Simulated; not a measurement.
# Ta2Ga2C8, revPBE: a self-consistent calculation at fixed positions

Program: an electronic-structure code (development build), plane waves with its own PAW datasets. The cell is disordered. It was generated, and needn't be a real material.

## Input

Lengths are in Å, energies in eV and positions fractional. Keys for the starting density, mixing and convergence are left out.

```yaml
crystal:
  lattice:
    - [6.430047, 1.468129, -0.120127]
    - [1.155656, 5.697515, -0.520069]
    - [-0.473659, -0.060928, 4.331203]
  atoms:
    - { symbol: Ta, position: [0.030957, 0.666938, 0.874057] }
    - { symbol: Ta, position: [0.391648, 0.398056, 0.382166] }
    - { symbol: Ga, position: [0.973363, 0.14102, 0.174907] }
    - { symbol: Ga, position: [0.533036, 0.680978, 0.822633] }
    - { symbol: C, position: [0.859787, 0.530304, 0.372229] }
    - { symbol: C, position: [0.634656, 0.290494, 0.925776] }
    - { symbol: C, position: [0.77367, 0.888991, 0.43188] }
    - { symbol: C, position: [0.246487, 0.142277, 0.855891] }
    - { symbol: C, position: [0.905048, 0.306864, 0.713903] }
    - { symbol: C, position: [0.521425, 0.973697, 0.14848] }
    - { symbol: C, position: [0.548012, 0.033267, 0.727403] }
    - { symbol: C, position: [0.24805, 0.878489, 0.475009] }
kpoints:
  mp_grid: { grid: [3, 4, 4], shift: [0.0, 0.0, 0.0] }
magnetization:
  spin_polarized: false
scf:
  occupations: { method: fermi_dirac }
  lower_state_search: "off"
hamiltonian:
  pseudopotentials: { kind: paw }
  xc: revpbe
basis:
  ecutwfc: 420
```

## Result

- Free energy: -29443.4479 eV per cell, -2453.6207 eV per atom (its zero depends on the PAW datasets)
- Energy extrapolated to zero smearing: -29443.3573 eV per cell
- Valence electrons: 84
- k-points at the start of the run: 26
- Spin: not polarised

Electrons near each atom are the smooth valence density's integral over a sphere (radii in Å: Ta 1.40, Ga 1.40, C 1.06). The spheres may overlap, only waves up to 11 Å⁻¹ are summed, and the values aren't ionic charges.

| Atom | Electrons |
|---|---|
| Ta 1 | 10.80 |
| Ta 2 | 10.84 |
| Ga 3 | 12.15 |
| Ga 4 | 12.28 |
| C 5 | 3.40 |
| C 6 | 3.47 |
| C 7 | 3.40 |
| C 8 | 3.31 |
| C 9 | 3.35 |
| C 10 | 3.53 |
| C 11 | 3.55 |
| C 12 | 3.32 |

Long-wave Fourier components of the smooth valence density, as its integral over the cell times exp(-iG·r), in electrons:

| h k l | d, Å | Re | Im |
|---|---|---|---|
| 1 0 0 | 5.990 | -1.02 | 0.71 |
| 0 1 0 | 5.302 | -2.49 | 0.24 |
| 1 1 0 | 5.123 | 3.40 | -3.21 |
| 0 0 1 | 4.309 | 6.55 | 3.63 |
| 1 0 -1 | 3.646 | 6.32 | 11.1 |
| 1 1 -1 | 3.569 | -2.49 | -0.26 |
| 0 1 -1 | 3.481 | 17.6 | 8.52 |
| 1 0 1 | 3.366 | 3.58 | -5.38 |
| 1 -1 0 | 3.356 | 5.38 | 7.29 |
| 0 1 1 | 3.222 | -11.8 | -4.62 |
| 2 1 0 | 3.221 | 7.99 | -0.86 |
| 1 1 1 | 3.080 | 5.18 | -11.3 |
| 2 0 0 | 2.995 | 21.7 | 3.94 |
| 1 2 0 | 2.893 | -0.33 | -12.6 |

This state isn't known to be the ground state.
